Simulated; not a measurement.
# Li2CuO2, PBE: a self-consistent calculation at fixed positions

Program: an electronic-structure code (development build), plane waves with its own PAW datasets. The cell matches entry 1006072 of the Crystallography Open Database, at 1.010 times its volume per atom.

## Input

Lengths are in Å, energies in eV and positions fractional. Keys for the starting density, mixing and convergence are left out.

```yaml
crystal:
  lattice:
    - [0.0, 2.870096, 0.0]
    - [3.667099, 0.0, 0.0]
    - [1.833549, 1.435048, -4.70489]
  atoms:
    - { symbol: Li, position: [0.2869, 0.7869, 0.4262] }
    - { symbol: Li, position: [0.7131, 0.2131, 0.5738] }
    - { symbol: Cu, position: [0.0, 0.5, 0.0] }
    - { symbol: O, position: [0.3577, 0.3577, 0.2846] }
    - { symbol: O, position: [0.6423, 0.6423, 0.7154] }
kpoints:
  mp_grid: { grid: [7, 5, 4], shift: [0.0, 0.5, 0.0] }
magnetization:
  spin_polarized: false
scf:
  occupations: { method: fermi_dirac }
  lower_state_search: "off"
hamiltonian:
  pseudopotentials: { kind: paw }
  xc: pbe
basis:
  ecutwfc: 420
```

## Result

- Free energy: -8171.2971 eV per cell, -1634.2594 eV per atom (its zero depends on the PAW datasets)
- Energy extrapolated to zero smearing: -8171.2480 eV per cell
- Valence electrons: 37
- k-points at the start of the run: 71
- Spin: not polarised

Electrons near each atom are the smooth valence density's integral over a sphere (radii in Å: Li 1.40, Cu 1.40, O 0.95). The spheres may overlap, only waves up to 11 Å⁻¹ are summed, and the values aren't ionic charges.

| Atom | Electrons |
|---|---|
| Li 1 | 3.82 |
| Li 2 | 3.82 |
| Cu 3 | 19.02 |
| O 4 | 5.68 |
| O 5 | 5.68 |

Long-wave Fourier components of the smooth valence density, as its integral over the cell times exp(-iG·r), in electrons:

| h k l | d, Å | Re | Im |
|---|---|---|---|
| 0 0 1 | 4.705 | 10.2 | 0.00 |
| 0 1 0 | 3.417 | -20.4 | 0.00 |
| 0 1 1 | 3.417 | -20.4 | 0.00 |
| 1 0 0 | 2.745 | 7.73 | 0.00 |
| 1 0 1 | 2.745 | 7.73 | 0.00 |
| 0 1 -1 | 2.384 | -8.24 | 0.00 |
| 0 1 2 | 2.384 | -8.24 | 0.00 |
| 0 0 2 | 2.352 | 8.12 | 0.00 |
| 1 1 1 | 2.260 | -8.64 | 0.00 |
| 1 -1 0 | 2.260 | -8.64 | 0.00 |
| 1 0 2 | 2.117 | 19.8 | 0.00 |
| 1 0 -1 | 2.117 | 19.8 | 0.00 |
| 1 -1 1 | 2.037 | -10.2 | 0.00 |
| 1 1 0 | 2.037 | -10.2 | 0.00 |

This state isn't known to be the ground state.
